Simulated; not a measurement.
# Sb8Sr4Zn4, r2SCAN: a self-consistent calculation at fixed positions

Program: an electronic-structure code (development build), plane waves with its own PAW datasets. The cell matches entry 7221192 of the Crystallography Open Database, at 1.000 times its volume per atom.

## Input

Lengths are in Å, energies in eV and positions fractional. Keys for the starting density, mixing and convergence are left out.

```yaml
crystal:
  lattice:
    - [23.04938081, 0.0, 0.0]
    - [0.0, 4.36988261, 0.0]
    - [0.0, 0.0, 4.45988019]
  atoms:
    - { symbol: Sb, position: [0.3229, 0.25, 0.725] }
    - { symbol: Sb, position: [0.1771, 0.75, 0.225] }
    - { symbol: Sb, position: [0.8229, 0.25, 0.775] }
    - { symbol: Sb, position: [0.6771, 0.75, 0.275] }
    - { symbol: Sb, position: [0.001, 0.25, 0.219] }
    - { symbol: Sb, position: [0.499, 0.75, 0.719] }
    - { symbol: Sb, position: [0.501, 0.25, 0.281] }
    - { symbol: Sb, position: [0.999, 0.75, 0.781] }
    - { symbol: Sr, position: [0.1156, 0.25, 0.7251] }
    - { symbol: Sr, position: [0.3844, 0.75, 0.2251] }
    - { symbol: Sr, position: [0.6156, 0.25, 0.7749] }
    - { symbol: Sr, position: [0.8844, 0.75, 0.2749] }
    - { symbol: Zn, position: [0.2501, 0.25, 0.2247] }
    - { symbol: Zn, position: [0.2499, 0.75, 0.7247] }
    - { symbol: Zn, position: [0.7501, 0.25, 0.2753] }
    - { symbol: Zn, position: [0.7499, 0.75, 0.7753] }
kpoints:
  mp_grid: { grid: [1, 4, 4], shift: [0.5, 0.5, 0.0] }
magnetization:
  spin_polarized: false
scf:
  occupations: { method: cold, width: 0.055 }
  lower_state_search: "off"
hamiltonian:
  pseudopotentials: { kind: paw }
  xc: r2scan
basis:
  ecutwfc: 500
```

## Result

- Free energy: -79527.1530 eV per cell, -4970.4471 eV per atom (its zero depends on the PAW datasets)
- Energy extrapolated to zero smearing: -79527.1530 eV per cell
- Valence electrons: 208
- k-points at the start of the run: 6
- Spin: not polarised

Electrons near each atom are the smooth valence density's integral over a sphere (radii in Å: Sb 1.40, Sr 1.40, Zn 1.40). The spheres may overlap, only waves up to 11 Å⁻¹ are summed, and the values aren't ionic charges.

| Atom | Electrons |
|---|---|
| Sb 1 | 13.22 |
| Sb 2 | 13.22 |
| Sb 3 | 13.22 |
| Sb 4 | 13.22 |
| Sb 5 | 13.11 |
| Sb 6 | 13.11 |
| Sb 7 | 13.11 |
| Sb 8 | 13.11 |
| Sr 9 | 8.00 |
| Sr 10 | 8.00 |
| Sr 11 | 8.00 |
| Sr 12 | 8.00 |
| Zn 13 | 11.18 |
| Zn 14 | 11.18 |
| Zn 15 | 11.18 |
| Zn 16 | 11.18 |

Long-wave Fourier components of the smooth valence density, as the integral over the cell of the density times exp(-iG·r), in electrons:

| h k l | d, Å | Re | Im |
|---|---|---|---|
| 2 0 0 | 11.525 | -19.6 | 0.00 |
| 4 0 0 | 5.762 | 50.6 | 0.00 |
| 1 0 1 | 4.379 | 8.96 | 0.00 |
| 1 0 -1 | 4.379 | 8.96 | 0.00 |
| 2 0 1 | 4.159 | -11.1 | 0.00 |
| 2 0 -1 | 4.159 | 11.1 | 0.00 |
| 2 1 0 | 4.086 | 10.1 | 0.00 |
| 2 -1 0 | 4.086 | -10.1 | 0.00 |
| 3 0 1 | 3.857 | 3.73 | 0.00 |
| 3 0 -1 | 3.857 | 3.73 | 0.00 |
| 6 0 0 | 3.842 | 35.3 | 0.00 |
| 4 0 1 | 3.527 | 42.5 | 0.00 |
| 4 0 -1 | 3.527 | -42.5 | 0.00 |
| 4 1 0 | 3.482 | -44.8 | 0.00 |

This state isn't known to be the ground state.
